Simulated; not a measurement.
# Ta, r2SCAN: a self-consistent calculation at fixed positions

Program: an electronic-structure code (development build), plane waves with its own PAW datasets. The system is an isolated atom, molecule or cluster in a periodic box.

## Input

Lengths are in Å, energies in eV and positions fractional. Keys for the starting density, mixing and convergence are left out.

```yaml
crystal:
  lattice:
    - [10.91607, 0.0, 0.0]
    - [0.0, 10.779469, 0.0]
    - [0.0, 0.0, 11.668821]
  atoms:
    - { symbol: Ta, position: [0.937288, 0.552695, 0.328061] }
kpoints:
  mp_grid: { grid: [1, 1, 1], shift: [0.0, 0.0, 0.0] }
magnetization:
  spin_polarized: false
scf:
  occupations: { method: gaussian, width: 0.093 }
  lower_state_search: "off"
hamiltonian:
  pseudopotentials: { kind: paw }
  xc: r2scan
basis:
  ecutwfc: 500
```

## Result

- Free energy: -9933.8564 eV per cell, -9933.8564 eV per atom (its zero depends on the PAW datasets)
- Energy extrapolated to zero smearing: -9933.7421 eV per cell
- Valence electrons: 13
- k-points at the start of the run: 1
- Spin: not polarised

Electrons near each atom are the smooth valence density's integral over a sphere (radii in Å: Ta 1.40). The spheres may overlap, only waves up to 11 Å⁻¹ are summed, and the values aren't ionic charges.

| Atom | Electrons |
|---|---|
| Ta 1 | 10.69 |

Long-wave Fourier components of the smooth valence density, as its integral over the cell times exp(-iG·r), in electrons:

| h k l | d, Å | Re | Im |
|---|---|---|---|
| 0 0 1 | 11.669 | -5.77 | -10.8 |
| 1 0 0 | 10.916 | 11.2 | 4.67 |
| 0 1 0 | 10.780 | -11.5 | 3.95 |
| 1 0 1 | 7.972 | -1.11 | -11.4 |
| 1 0 -1 | 7.972 | -8.89 | 7.28 |
| 0 1 1 | 7.918 | 8.40 | 7.82 |
| 0 1 -1 | 7.918 | 1.82 | -11.3 |
| 1 1 0 | 7.670 | -11.4 | -0.72 |
| 1 -1 0 | 7.670 | -8.52 | -7.55 |
| 1 1 1 | 6.409 | 4.48 | 9.82 |
| 1 1 -1 | 6.409 | 5.68 | -9.19 |
| 1 -1 1 | 6.409 | -2.51 | 10.5 |
| 1 -1 -1 | 6.409 | 10.1 | -3.75 |
| 0 0 2 | 5.834 | -5.80 | 8.66 |

This state isn't known to be the ground state.
